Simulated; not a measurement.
# YbOs2Si2, HSE06: a self-consistent calculation at fixed positions

Program: an electronic-structure code (development build), plane waves with its own PAW datasets. The cell is strained, with displaced atoms. It was generated, and needn't be a real material.

## Input

Lengths are in Å, energies in eV and positions fractional. Keys for the starting density, mixing and convergence are left out.

```yaml
crystal:
  lattice:
    - [0.003436, 4.100598, -0.021325]
    - [4.100254, 0.003436, -0.013361]
    - [2.067455, 2.076931, -4.767232]
  atoms:
    - { symbol: Yb, position: [0.911646, 0.00635, 0.002262] }
    - { symbol: Os, position: [0.838765, 0.271677, 0.470721] }
    - { symbol: Os, position: [0.215417, 0.729073, 0.518218] }
    - { symbol: Si, position: [0.345028, 0.347248, 0.23022] }
    - { symbol: Si, position: [0.572545, 0.64724, 0.782572] }
kpoints:
  mp_grid: { grid: [3, 3, 2], shift: [0, 0, 0] }
magnetization:
  spin_polarized: false
scf:
  occupations: { method: fermi_dirac }
hamiltonian:
  pseudopotentials: { kind: paw }
  xc: hse06
basis:
  ecutwfc: 420
```

## Result

The hybrid ran on the mesh above. Its free energy and density were then corrected to a 5×5×4 mesh, by adding the change that a PBE run showed between the two meshes.

- Free energy: -37837.6871 eV per cell, -7567.5374 eV per atom (its zero depends on the PAW datasets)
- Valence electrons: 64
- k-points at the start of the run: 10
- Spin: not polarised

Electrons near each atom are the smooth valence density's integral over a sphere (radii in Å: Yb 1.40, Os 1.40, Si 1.40). The spheres may overlap, only waves up to 11 Å⁻¹ are summed, and the values aren't ionic charges.

| Atom | Electrons |
|---|---|
| Yb 1 | 22.26 |
| Os 2 | 15.43 |
| Os 3 | 15.19 |
| Si 4 | 5.03 |
| Si 5 | 4.09 |

Long-wave Fourier components of the smooth valence density, as its integral over the cell times exp(-iG·r), in electrons:

| h k l | d, Å | Re | Im |
|---|---|---|---|
| 0 0 1 | 4.750 | -4.04 | -1.22 |
| 1 0 1 | 3.779 | 7.97 | 9.71 |
| 0 1 1 | 3.773 | 14.9 | -0.91 |
| 0 1 0 | 3.756 | 13.4 | -0.81 |
| 1 0 0 | 3.750 | 21.4 | 7.66 |
| 1 1 1 | 2.902 | -0.15 | 10.6 |
| 1 -1 0 | 2.897 | -1.48 | 12.5 |
| 1 0 2 | 2.519 | 14.6 | 7.43 |
| 0 1 2 | 2.514 | 17.4 | -0.88 |
| 0 1 -1 | 2.498 | 19.4 | -0.46 |
| 1 0 -1 | 2.494 | 5.52 | 9.64 |
| 1 1 2 | 2.490 | 27.5 | 5.38 |
| 1 -1 1 | 2.476 | 26.4 | 5.99 |
| 1 -1 -1 | 2.470 | 25.1 | 5.68 |

This state isn't known to be the ground state.
